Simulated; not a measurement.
# NiCr2Se4, PBE: a self-consistent calculation at fixed positions

Program: an electronic-structure code (development build), plane waves with its own PAW datasets. The cell is a known structure type with other elements put in, at an estimated volume. It was generated, and needn't be a real material.

## Input

Lengths are in Å, energies in eV and positions fractional. Keys for the starting density, mixing and convergence are left out.

```yaml
crystal:
  lattice:
    - [0.0, 3.586146, 0.0]
    - [6.228569, 0.0, 0.0]
    - [-3.007256, 1.793073, -5.839609]
  atoms:
    - { symbol: Ni, position: [0.5, 0.5, 0.0], spin: 2, spin_axis: [-0.44167, 0.26335, -0.85766] }
    - { symbol: Cr, position: [0.242, 0.7673, 0.516], spin: -3, spin_axis: [-0.44167, 0.26335, -0.85766] }
    - { symbol: Cr, position: [0.758, 0.2327, 0.484], spin: 3, spin_axis: [-0.44167, 0.26335, -0.85766] }
    - { symbol: Se, position: [0.87, 0.478, 0.26] }
    - { symbol: Se, position: [0.13, 0.522, 0.74] }
    - { symbol: Se, position: [0.381, 0.942, 0.238] }
    - { symbol: Se, position: [0.619, 0.058, 0.762] }
kpoints:
  mp_grid: { grid: [5, 3, 3], shift: [0.0, 0.0, 0.5] }
magnetization:
  noncollinear: true
  spin_orbit: false
scf:
  occupations: { method: fermi_dirac }
hamiltonian:
  pseudopotentials: { kind: paw }
  xc: pbe
total_charge: 2
basis:
  ecutwfc: 420
```

## Result

- Free energy: -34496.5623 eV per cell, -4928.0803 eV per atom (its zero depends on the PAW datasets)
- Energy extrapolated to zero smearing: -34496.4709 eV per cell
- Valence electrons: 108
- k-points at the start of the run: 23
- Spin: spinor wavefunctions
- Total spin moment of the cell: about (-2.3, 1.4, -4.5) μB

Electrons near each atom are the smooth valence density's integral over a sphere (radii in Å: Ni 1.38, Cr 1.40, Se 1.40). The spheres may overlap, only waves up to 11 Å⁻¹ are summed, and the values aren't ionic charges. The spin moments are the program's own, under a smooth weight round each atom that overlaps its neighbours', so an atom can show some of a neighbour's spin and they needn't add up to the total.

| Atom | Electrons | Spin moment (x, y, z), μB |
|---|---|---|
| Ni 1 | 17.45 | -0.16, 0.10, -0.31 |
| Cr 2 | 13.15 | -1.08, 0.64, -2.09 |
| Cr 3 | 13.15 | -1.08, 0.64, -2.09 |
| Se 4 | 14.89 | 0.03, -0.02, 0.06 |
| Se 5 | 14.89 | 0.03, -0.02, 0.06 |
| Se 6 | 14.84 | 0.06, -0.04, 0.11 |
| Se 7 | 14.84 | 0.06, -0.04, 0.11 |

Long-wave Fourier components of the smooth valence density, as its integral over the cell times exp(-iG·r), in electrons:

| h k l | d, Å | Re | Im |
|---|---|---|---|
| 0 0 1 | 5.840 | -7.61 | 0.00 |
| 0 1 0 | 5.537 | -15.2 | 0.00 |
| 0 1 -1 | 5.454 | -18.8 | 0.00 |
| 1 0 0 | 3.428 | -14.4 | 0.00 |
| 1 0 1 | 3.428 | -14.4 | 0.00 |
| 0 1 1 | 3.329 | -10.2 | 0.00 |
| 0 1 -2 | 3.274 | -16.0 | 0.00 |
| 0 2 -1 | 3.114 | 11.8 | 0.00 |
| 1 1 0 | 3.108 | 10.2 | 0.00 |
| 1 -1 1 | 3.108 | 10.2 | 0.00 |
| 0 0 2 | 2.920 | -10.8 | 0.00 |
| 0 2 0 | 2.769 | 30.8 | 0.00 |
| 1 1 1 | 2.754 | -39.1 | 0.00 |
| 1 -1 0 | 2.754 | -39.1 | 0.00 |

This state isn't known to be the ground state.
